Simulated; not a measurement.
# KPtRhP2, a composed functional: a self-consistent calculation at fixed positions

Program: an electronic-structure code (development build), plane waves with its own PAW datasets. The cell is a crystal's, with a point defect. It was generated, and needn't be a real material.

## Input

Lengths are in Å, energies in eV and positions fractional. Keys for the starting density, mixing and convergence are left out.

```yaml
crystal:
  lattice:
    - [0.053394, 3.942024, 0.000519]
    - [3.950481, 0.053394, -0.032607]
    - [2.056447, 1.996842, -6.410411]
  atoms:
    - { symbol: K, position: [0.000586, 0.002659, 0.974399] }
    - { symbol: Pt, position: [0.764172, 0.2519, 0.485058] }
    - { symbol: Rh, position: [0.270038, 0.751771, 0.478574] }
    - { symbol: P, position: [0.367549, 0.347702, 0.269843] }
    - { symbol: P, position: [0.611534, 0.661747, 0.718893] }
kpoints:
  mp_grid: { grid: [3, 3, 2], shift: [0, 0, 0] }
magnetization:
  spin_polarized: false
scf:
  occupations: { method: cold, width: 0.183 }
hamiltonian:
  pseudopotentials: { kind: paw }
  xc: { exchange: pbesol, correlation: pbesol, exx: { coeff: 0.287 } }
basis:
  ecutwfc: 420
```

## Result

The hybrid ran on the mesh above. Its free energy and density were then corrected to a 5×5×3 mesh, by adding the change that a PBEsol run showed between the two meshes.

- Free energy: -21807.5640 eV per cell, -4361.5128 eV per atom (its zero depends on the PAW datasets)
- Valence electrons: 54
- k-points at the start of the run: 10
- Spin: not polarised

Electrons near each atom are the smooth valence density's integral over a sphere (radii in Å: K 1.40, Pt 1.40, Rh 1.40, P 1.39). The spheres may overlap, only waves up to 11 Å⁻¹ are summed, and the values aren't ionic charges.

| Atom | Electrons |
|---|---|
| K 1 | 7.87 |
| Pt 2 | 17.20 |
| Rh 3 | 16.46 |
| P 4 | 4.77 |
| P 5 | 4.57 |

Long-wave Fourier components of the smooth valence density, as its integral over the cell times exp(-iG·r), in electrons:

| h k l | d, Å | Re | Im |
|---|---|---|---|
| 0 0 1 | 6.394 | -24.7 | -2.36 |
| 0 1 1 | 3.791 | 2.63 | 1.25 |
| 1 0 0 | 3.767 | 1.84 | 0.14 |
| 1 0 1 | 3.765 | 2.94 | 0.30 |
| 0 1 0 | 3.755 | 3.16 | -0.36 |
| 0 0 2 | 3.197 | 23.3 | 6.53 |
| 0 1 2 | 2.921 | 6.32 | 1.28 |
| 1 0 -1 | 2.894 | 7.98 | -0.99 |
| 1 0 2 | 2.893 | 7.75 | 2.04 |
| 0 1 -1 | 2.873 | 7.05 | -0.88 |
| 1 1 1 | 2.828 | -12.7 | 0.99 |
| 1 -1 0 | 2.752 | -12.3 | 2.24 |
| 1 1 2 | 2.598 | 22.4 | 3.27 |
| 1 1 0 | 2.575 | 22.3 | -2.29 |

This state isn't known to be the ground state.
